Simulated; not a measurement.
# Rh2Pb4, LDA +U with spin-orbit coupling: a self-consistent calculation at fixed positions

Program: an electronic-structure code (development build), plane waves with its own PAW datasets. The cell is strained, with displaced atoms. It was generated, and needn't be a real material.

## Input

Lengths are in Å, energies in eV and positions fractional. Keys for the starting density, mixing and convergence are left out.

```yaml
crystal:
  lattice:
    - [-3.338253, 3.297546, 3.023172]
    - [3.318137, -3.300026, 3.003131]
    - [3.350607, 3.31238, -3.02599]
  atoms:
    - { symbol: Rh, position: [0.236008, 0.233679, 0.975919], spin: 1, spin_axis: [0.59837, 0.59154, -0.5404] }
    - { symbol: Rh, position: [0.780029, 0.804081, 0.045984], spin: 1, spin_axis: [0.59837, 0.59154, -0.5404] }
    - { symbol: Pb, position: [0.679399, 0.173701, 0.827124] }
    - { symbol: Pb, position: [0.169442, 0.321204, 0.488901] }
    - { symbol: Pb, position: [0.354587, 0.849377, 0.185681] }
    - { symbol: Pb, position: [0.828959, 0.650448, 0.490464] }
kpoints:
  mp_grid: { grid: [4, 4, 4], shift: [0.0, 0.0, 0.0] }
magnetization:
  noncollinear: true
  spin_orbit: true
scf:
  occupations: { method: fermi_dirac }
hamiltonian:
  pseudopotentials: { kind: paw_fr }
  xc: lda
  hubbard:
    projectors: all-electron-ortho-atomic
    sites: [{ species: Rh, l: d, u_eff: 3.13 }]
basis:
  ecutwfc: 420
```

## Result

- Free energy: -59113.9229 eV per cell, -9852.3205 eV per atom (its zero depends on the PAW datasets)
- Energy extrapolated to zero smearing: -59113.8772 eV per cell
- Valence electrons: 90
- k-points at the start of the run: 64
- Spin: spinor wavefunctions, with every site's spin moment under 0.01 μB

Electrons near each atom are the smooth valence density's integral over a sphere (radii in Å: Rh 1.40, Pb 1.40). The spheres may overlap, only waves up to 11 Å⁻¹ are summed, and the values aren't ionic charges.

| Atom | Electrons |
|---|---|
| Rh 1 | 16.28 |
| Rh 2 | 16.34 |
| Pb 3 | 12.10 |
| Pb 4 | 12.15 |
| Pb 5 | 12.10 |
| Pb 6 | 12.09 |

Eigenvalues of the Hubbard occupation matrices (spin and orbital together):

- Rh 1 4d: 0.82 0.83 0.84 0.84 0.85 0.85 0.89 0.89 0.90 0.90
- Rh 2 4d: 0.81 0.81 0.83 0.83 0.86 0.86 0.90 0.90 0.91 0.91

Long-wave Fourier components of the smooth valence density, as its integral over the cell times exp(-iG·r), in electrons:

| h k l | d, Å | Re | Im |
|---|---|---|---|
| 0 0 1 | 4.703 | 15.4 | -3.61 |
| 1 -1 0 | 4.686 | 17.5 | 1.73 |
| 1 0 -1 | 4.486 | -0.87 | -0.20 |
| 0 1 0 | 4.456 | 6.28 | -2.42 |
| 0 1 -1 | 4.455 | -0.54 | 0.62 |
| 1 0 0 | 4.451 | 2.99 | 0.99 |
| 1 -1 -1 | 3.334 | 6.66 | 4.30 |
| 1 -1 1 | 3.305 | 7.73 | 0.67 |
| 1 1 -1 | 3.013 | 8.56 | 0.51 |
| 1 0 -2 | 2.679 | 13.4 | -1.62 |
| 2 -1 -1 | 2.672 | -23.3 | 2.32 |
| 0 1 1 | 2.666 | 27.6 | -2.02 |
| 0 1 -2 | 2.665 | -24.0 | 0.08 |
| 1 -2 0 | 2.660 | -14.0 | 3.06 |

This state isn't known to be the ground state.
